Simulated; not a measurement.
# Na16Tl16, r2SCAN: a self-consistent calculation at fixed positions

Program: an electronic-structure code (development build), plane waves with its own PAW datasets. The cell is a slab in vacuum. It was generated, and needn't be a real material.

## Input

Lengths are in Å, energies in eV and positions fractional. Keys for the starting density, mixing and convergence are left out.

```yaml
crystal:
  lattice:
    - [5.279938, 0.0, 0.0]
    - [-0.078844, -5.334462, 0.0]
    - [0.0, 0.0, 45.71185743]
  atoms:
    - { symbol: Na, position: [0.266008, 0.977772, 0.19018484] }
    - { symbol: Na, position: [0.72715, 0.505047, 0.2707267] }
    - { symbol: Na, position: [0.218186, 0.020183, 0.35334539] }
    - { symbol: Na, position: [0.689777, 0.494639, 0.43766434] }
    - { symbol: Na, position: [0.188175, 0.981013, 0.52132993] }
    - { symbol: Na, position: [0.720593, 0.465168, 0.60217588] }
    - { symbol: Na, position: [0.200334, 0.956863, 0.6873073] }
    - { symbol: Na, position: [0.637575, 0.476981, 0.77485824] }
    - { symbol: Na, position: [0.218929, 0.482006, 0.22920129] }
    - { symbol: Na, position: [0.706719, 0.991354, 0.31149142] }
    - { symbol: Na, position: [0.201319, 0.45457, 0.39991697] }
    - { symbol: Na, position: [0.702062, 0.959109, 0.48080528] }
    - { symbol: Na, position: [0.194814, 0.470198, 0.56060998] }
    - { symbol: Na, position: [0.695398, 0.976697, 0.64623943] }
    - { symbol: Na, position: [0.162055, 0.443185, 0.72966589] }
    - { symbol: Na, position: [0.65534, 0.93667, 0.81405262] }
    - { symbol: Tl, position: [0.761699, 0.987544, 0.22846978] }
    - { symbol: Tl, position: [0.20762, 0.484652, 0.31420185] }
    - { symbol: Tl, position: [0.724298, 0.995942, 0.39311688] }
    - { symbol: Tl, position: [0.216381, 0.471537, 0.47946277] }
    - { symbol: Tl, position: [0.717468, 0.974395, 0.5650122] }
    - { symbol: Tl, position: [0.169625, 0.464858, 0.64458719] }
    - { symbol: Tl, position: [0.659189, 0.982314, 0.73151489] }
    - { symbol: Tl, position: [0.168657, 0.440001, 0.8131639] }
    - { symbol: Tl, position: [0.759642, 0.45544, 0.18594738] }
    - { symbol: Tl, position: [0.24894, 0.989465, 0.26938607] }
    - { symbol: Tl, position: [0.734047, 0.472221, 0.35497786] }
    - { symbol: Tl, position: [0.201449, 0.003871, 0.43891365] }
    - { symbol: Tl, position: [0.707462, 0.482982, 0.52210192] }
    - { symbol: Tl, position: [0.158053, 0.952558, 0.60645382] }
    - { symbol: Tl, position: [0.719002, 0.461249, 0.68761233] }
    - { symbol: Tl, position: [0.189908, 0.960172, 0.77188232] }
kpoints:
  mp_grid: { grid: [4, 4, 1], shift: [0.5, 0.0, 0.0] }
magnetization:
  spin_polarized: false
scf:
  occupations: { method: fermi_dirac }
  lower_state_search: "off"
hamiltonian:
  pseudopotentials: { kind: paw }
  xc: r2scan
efield:
  axis: 3
  dipole_correction: true
  amplitude: -0.01
basis:
  ecutwfc: 500
```

## Result

- Free energy: -207158.4653 eV per cell, -6473.7020 eV per atom (its zero depends on the PAW datasets)
- Energy extrapolated to zero smearing: -207158.3027 eV per cell
- Valence electrons: 352
- k-points at the start of the run: 8
- Spin: not polarised

Electrons near each atom are the smooth valence density's integral over a sphere (radii in Å: Na 1.40, Tl 1.40). The spheres may overlap, only waves up to 11 Å⁻¹ are summed, and the values aren't ionic charges.

| Atom | Electrons |
|---|---|
| Na 1 | 8.20 |
| Na 2 | 8.25 |
| Na 3 | 8.26 |
| Na 4 | 8.24 |
| Na 5 | 8.24 |
| Na 6 | 8.27 |
| Na 7 | 8.24 |
| Na 8 | 8.27 |
| Na 9 | 8.27 |
| Na 10 | 8.25 |
| Na 11 | 8.26 |
| Na 12 | 8.24 |
| Na 13 | 8.25 |
| Na 14 | 8.26 |
| Na 15 | 8.25 |
| Na 16 | 8.18 |
| Tl 17 | 11.31 |
| Tl 18 | 11.29 |
| Tl 19 | 11.30 |
| Tl 20 | 11.30 |
| Tl 21 | 11.31 |
| Tl 22 | 11.31 |
| Tl 23 | 11.28 |
| Tl 24 | 11.25 |
| Tl 25 | 11.23 |
| Tl 26 | 11.29 |
| Tl 27 | 11.31 |
| Tl 28 | 11.30 |
| Tl 29 | 11.30 |
| Tl 30 | 11.32 |
| Tl 31 | 11.29 |
| Tl 32 | 11.30 |

Long-wave Fourier components of the smooth valence density, as its integral over the cell times exp(-iG·r), in electrons:

| h k l | d, Å | Re | Im |
|---|---|---|---|
| 0 0 1 | 45.712 | -145 | 0.43 |
| 0 0 2 | 22.856 | -72.4 | 0.16 |
| 0 0 3 | 15.237 | -1.94 | 1.44 |
| 0 0 4 | 11.428 | 35.6 | -1.91 |
| 0 0 5 | 9.142 | 32.0 | -0.85 |
| 0 0 6 | 7.619 | 0.89 | 0.92 |
| 0 0 7 | 6.530 | -24.2 | 0.45 |
| 0 0 8 | 5.714 | -18.3 | 1.19 |
| 0 1 0 | 5.335 | 0.68 | -7.78 |
| 0 1 1 | 5.298 | -3.75 | 2.65 |
| 0 1 -1 | 5.298 | 3.56 | 3.19 |
| 1 0 0 | 5.279 | 8.76 | 1.66 |
| 1 0 1 | 5.245 | -1.74 | -1.11 |
| 1 0 -1 | 5.245 | -11.1 | -2.19 |

This state isn't known to be the ground state.
